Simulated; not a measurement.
# ThH2, PBE: a self-consistent calculation at fixed positions

Program: an electronic-structure code (development build), plane waves with its own PAW datasets. The cell is strained, with displaced atoms. It was generated, and needn't be a real material.

## Input

Lengths are in Å, energies in eV and positions fractional. Keys for the starting density, mixing and convergence are left out.

```yaml
crystal:
  lattice:
    - [-2.110886, 2.09742, 2.580485]
    - [2.062502, -2.164126, 2.595419]
    - [2.149663, 2.202902, -2.634858]
  atoms:
    - { symbol: Th, position: [0.018365, 0.011728, 0.99869] }
    - { symbol: H, position: [0.767369, 0.249336, 0.492] }
    - { symbol: H, position: [0.252679, 0.751276, 0.516901] }
kpoints:
  mp_grid: { grid: [6, 6, 6], shift: [0.5, 0.0, 0.0] }
magnetization:
  spin_polarized: false
scf:
  occupations: { method: fermi_dirac }
  lower_state_search: "off"
hamiltonian:
  pseudopotentials: { kind: paw }
  xc: pbe
basis:
  ecutwfc: 420
```

## Result

- Free energy: -13266.6296 eV per cell, -4422.2099 eV per atom (its zero depends on the PAW datasets)
- Energy extrapolated to zero smearing: -13266.6070 eV per cell
- Valence electrons: 14
- k-points at the start of the run: 108
- Spin: not polarised

Electrons near each atom are the smooth valence density's integral over a sphere (radii in Å: Th 1.40, H 0.66). The spheres may overlap, only waves up to 11 Å⁻¹ are summed, and the values aren't ionic charges.

| Atom | Electrons |
|---|---|
| Th 1 | 8.43 |
| H 2 | 0.65 |
| H 3 | 0.65 |

Long-wave Fourier components of the smooth valence density, as its integral over the cell times exp(-iG·r), in electrons:

| h k l | d, Å | Re | Im |
|---|---|---|---|
| 0 1 -1 | 3.348 | 4.67 | -0.37 |
| 1 0 -1 | 3.296 | 4.19 | -0.54 |
| 1 0 0 | 3.266 | 4.38 | -0.50 |
| 0 1 0 | 3.237 | 4.26 | -0.31 |
| 0 0 1 | 3.035 | 2.47 | 0.08 |
| 1 -1 0 | 2.982 | 2.34 | -0.07 |
| 1 1 -1 | 2.587 | 1.45 | -0.51 |
| 1 -1 1 | 2.149 | 2.50 | -0.14 |
| 1 -1 -1 | 2.106 | 2.34 | -0.10 |
| 1 1 -2 | 2.000 | 1.98 | -0.23 |
| 0 2 -1 | 1.958 | 1.86 | -0.13 |
| 2 0 -1 | 1.950 | 1.80 | -0.31 |
| 1 1 0 | 1.939 | 1.78 | -0.23 |
| 0 1 -2 | 1.826 | 0.49 | -0.06 |

This state isn't known to be the ground state.
